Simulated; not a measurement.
# Sr4Zn4Mn6, PBE: a self-consistent calculation at fixed positions

Program: an electronic-structure code (development build), plane waves with its own PAW datasets. The cell is a known structure type with other elements put in, then strained and with its atoms displaced. It was generated, and needn't be a real material.

## Input

Lengths are in Å, energies in eV and positions fractional. Keys for the starting density, mixing and convergence are left out.

```yaml
crystal:
  lattice:
    - [0.010604, 4.117865, 0.002765]
    - [7.775559, -2.038827, -0.01725]
    - [-0.967741, 2.050136, -9.266762]
  atoms:
    - { symbol: Sr, position: [0.199008, 0.865352, 0.345901] }
    - { symbol: Sr, position: [0.752227, 0.140012, 0.644316] }
    - { symbol: Sr, position: [0.369357, 0.660725, 0.94632] }
    - { symbol: Sr, position: [0.5932, 0.264295, 0.069156] }
    - { symbol: Zn, position: [0.066169, 0.76723, 0.66234] }
    - { symbol: Zn, position: [0.985751, 0.219265, 0.302413] }
    - { symbol: Zn, position: [0.437679, 0.493973, 0.635734] }
    - { symbol: Zn, position: [0.697741, 0.491127, 0.337984] }
    - { symbol: Mn, position: [0.09843, 0.979007, 0.845264] }
    - { symbol: Mn, position: [0.952444, 0.987182, 0.147201] }
    - { symbol: Mn, position: [0.212342, 0.501766, 0.2138] }
    - { symbol: Mn, position: [0.888984, 0.502329, 0.772063] }
    - { symbol: Mn, position: [0.418618, 0.245254, 0.456046] }
    - { symbol: Mn, position: [0.551735, 0.795493, 0.549923] }
kpoints:
  mp_grid: { grid: [5, 3, 2], shift: [0.5, 0.0, 0.5] }
magnetization:
  spin_polarized: false
scf:
  occupations: { method: fermi_dirac }
  lower_state_search: "off"
hamiltonian:
  pseudopotentials: { kind: paw }
  xc: pbe
basis:
  ecutwfc: 420
```

## Result

- Free energy: -50825.7025 eV per cell, -3630.4073 eV per atom (its zero depends on the PAW datasets)
- Energy extrapolated to zero smearing: -50824.9593 eV per cell
- Valence electrons: 178
- k-points at the start of the run: 15
- Spin: not polarised

Electrons near each atom are the smooth valence density's integral over a sphere (radii in Å: Sr 1.40, Zn 1.40, Mn 1.40). The spheres may overlap, only waves up to 11 Å⁻¹ are summed, and the values aren't ionic charges.

| Atom | Electrons |
|---|---|
| Sr 1 | 8.27 |
| Sr 2 | 8.24 |
| Sr 3 | 8.16 |
| Sr 4 | 8.17 |
| Zn 5 | 11.97 |
| Zn 6 | 11.73 |
| Zn 7 | 11.51 |
| Zn 8 | 11.62 |
| Mn 9 | 14.15 |
| Mn 10 | 14.32 |
| Mn 11 | 14.54 |
| Mn 12 | 14.45 |
| Mn 13 | 14.49 |
| Mn 14 | 14.64 |

Long-wave Fourier components of the smooth valence density, as its integral over the cell times exp(-iG·r), in electrons:

| h k l | d, Å | Re | Im |
|---|---|---|---|
| 0 0 1 | 9.270 | -22.8 | -2.22 |
| 0 1 0 | 7.740 | -9.02 | 0.39 |
| 0 1 -1 | 6.265 | 31.4 | 0.57 |
| 0 1 1 | 5.663 | -15.8 | 0.15 |
| 0 0 2 | 4.635 | -23.6 | -8.40 |
| 0 1 -2 | 4.169 | 6.43 | 1.79 |
| 1 0 0 | 3.918 | 10.6 | -7.85 |
| 1 -1 1 | 3.906 | 14.8 | -5.94 |
| 1 0 1 | 3.873 | 20.0 | -5.30 |
| 0 2 0 | 3.870 | 15.6 | 6.14 |
| 1 -1 0 | 3.866 | 11.9 | -6.68 |
| 0 1 2 | 3.808 | 26.2 | 0.32 |
| 0 2 -1 | 3.709 | 24.6 | -8.55 |
| 0 2 1 | 3.448 | 30.3 | -5.83 |

This state isn't known to be the ground state.
